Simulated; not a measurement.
# BrI2NLi6, PBE: a self-consistent calculation at fixed positions

Program: an electronic-structure code (development build), plane waves with its own PAW datasets. The cell matches entry 4004106 of the Crystallography Open Database, at 0.975 times its volume per atom.

## Input

Lengths are in Å, energies in eV and positions fractional. Keys for the starting density, mixing and convergence are left out.

```yaml
crystal:
  lattice:
    - [0.0, 4.591046, 4.591046]
    - [4.591046, 0.0, 4.591046]
    - [4.591046, 4.591046, 0.0]
  atoms:
    - { symbol: Br, position: [0.0, 0.0, 0.0] }
    - { symbol: I, position: [0.75, 0.75, 0.75] }
    - { symbol: I, position: [0.25, 0.25, 0.25] }
    - { symbol: "N", position: [0.5, 0.5, 0.5] }
    - { symbol: Li, position: [0.6834, 0.3166, 0.6834] }
    - { symbol: Li, position: [0.6834, 0.3166, 0.3166] }
    - { symbol: Li, position: [0.3166, 0.6834, 0.3166] }
    - { symbol: Li, position: [0.3166, 0.6834, 0.6834] }
    - { symbol: Li, position: [0.6834, 0.6834, 0.3166] }
    - { symbol: Li, position: [0.3166, 0.3166, 0.6834] }
kpoints:
  mp_grid: { grid: [4, 4, 4], shift: [0.0, 0.0, 0.0] }
magnetization:
  spin_polarized: false
scf:
  occupations: { method: fermi_dirac }
  lower_state_search: "off"
hamiltonian:
  pseudopotentials: { kind: paw }
  xc: pbe
basis:
  ecutwfc: 420
```

## Result

- Free energy: -19428.9552 eV per cell, -1942.8955 eV per atom (its zero depends on the PAW datasets)
- Energy extrapolated to zero smearing: -19428.9552 eV per cell
- Valence electrons: 64
- k-points at the start of the run: 8
- Spin: not polarised

Electrons near each atom are the smooth valence density's integral over a sphere (radii in Å: Br 1.40, I 1.40, N 1.02, Li 1.40). The spheres may overlap, only waves up to 11 Å⁻¹ are summed, and the values aren't ionic charges.

| Atom | Electrons |
|---|---|
| Br 1 | 6.09 |
| I 2 | 15.13 |
| I 3 | 15.13 |
| N 4 | 5.18 |
| Li 5 | 3.54 |
| Li 6 | 3.54 |
| Li 7 | 3.54 |
| Li 8 | 3.54 |
| Li 9 | 3.54 |
| Li 10 | 3.54 |

Long-wave Fourier components of the smooth valence density, as its integral over the cell times exp(-iG·r), in electrons:

| h k l | d, Å | Re | Im |
|---|---|---|---|
| 0 0 1 | 5.301 | -5.35 | 0.00 |
| 0 1 0 | 5.301 | -5.35 | 0.00 |
| 1 0 0 | 5.301 | -5.35 | 0.00 |
| 1 1 1 | 5.301 | -5.35 | 0.00 |
| 0 1 1 | 4.591 | -11.1 | 0.00 |
| 1 0 1 | 4.591 | -11.1 | 0.00 |
| 1 1 0 | 4.591 | -11.1 | 0.00 |
| 0 1 -1 | 3.246 | 27.8 | 0.00 |
| 1 0 -1 | 3.246 | 27.8 | 0.00 |
| 1 1 2 | 3.246 | 27.8 | 0.00 |
| 1 2 1 | 3.246 | 27.8 | 0.00 |
| 1 -1 0 | 3.246 | 27.8 | 0.00 |
| 2 1 1 | 3.246 | 27.8 | 0.00 |
| 0 1 2 | 2.768 | -0.58 | 0.00 |

This state isn't known to be the ground state.
